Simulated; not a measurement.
# Se4SiP, PBE: a self-consistent calculation at fixed positions

Program: an electronic-structure code (development build), plane waves with its own PAW datasets. The cell is a known structure type with other elements put in, at an estimated volume. It was generated, and needn't be a real material.

## Input

Lengths are in Å, energies in eV and positions fractional. Keys for the starting density, mixing and convergence are left out.

```yaml
crystal:
  lattice:
    - [0.0, 5.641973, 0.0]
    - [6.018104, 0.0, 0.0]
    - [3.009052, 2.820986, -4.85747]
  atoms:
    - { symbol: Se, position: [0.405, 0.315, 0.77] }
    - { symbol: Se, position: [0.825, 0.915, 0.77] }
    - { symbol: Se, position: [0.595, 0.085, 0.23] }
    - { symbol: Se, position: [0.175, 0.685, 0.23] }
    - { symbol: Si, position: [0.5, 0.0, 0.0] }
    - { symbol: P, position: [0.0, 0.0, 0.0] }
kpoints:
  mp_grid: { grid: [4, 4, 4], shift: [0.0, 0.0, 0.0] }
magnetization:
  spin_polarized: false
scf:
  occupations: { method: gaussian, width: 0.0273 }
  lower_state_search: "off"
hamiltonian:
  pseudopotentials: { kind: paw }
  xc: pbe
basis:
  ecutwfc: 420
```

## Result

- Free energy: -23265.7525 eV per cell, -3877.6254 eV per atom (its zero depends on the PAW datasets)
- Energy extrapolated to zero smearing: -23265.7517 eV per cell
- Valence electrons: 73
- k-points at the start of the run: 18
- Spin: not polarised

Electrons near each atom are the smooth valence density's integral over a sphere (radii in Å: Se 1.40, Si 1.40, P 1.39). The spheres may overlap, only waves up to 11 Å⁻¹ are summed, and the values aren't ionic charges.

| Atom | Electrons |
|---|---|
| Se 1 | 15.34 |
| Se 2 | 15.34 |
| Se 3 | 15.34 |
| Se 4 | 15.34 |
| Si 5 | 5.37 |
| P 6 | 4.72 |

Long-wave Fourier components of the smooth valence density, as its integral over the cell times exp(-iG·r), in electrons:

| h k l | d, Å | Re | Im |
|---|---|---|---|
| 0 1 0 | 5.116 | 18.6 | 0.00 |
| 0 1 1 | 5.116 | 18.6 | 0.00 |
| 1 0 1 | 4.879 | -9.34 | 0.00 |
| 1 0 0 | 4.879 | -9.34 | 0.00 |
| 0 0 1 | 4.857 | 12.5 | 0.00 |
| 1 1 1 | 4.116 | -3.25 | 0.00 |
| 1 -1 0 | 4.116 | -3.25 | 0.00 |
| 1 1 0 | 3.140 | 0.15 | 40.9 |
| 1 1 2 | 3.140 | 0.15 | -40.9 |
| 1 -1 1 | 3.140 | 0.15 | 40.9 |
| 1 -1 -1 | 3.140 | 0.15 | -40.9 |
| 0 2 1 | 3.009 | -32.2 | 0.00 |
| 0 1 2 | 2.852 | -4.99 | 0.00 |
| 0 1 -1 | 2.852 | -4.99 | 0.00 |

This state isn't known to be the ground state.
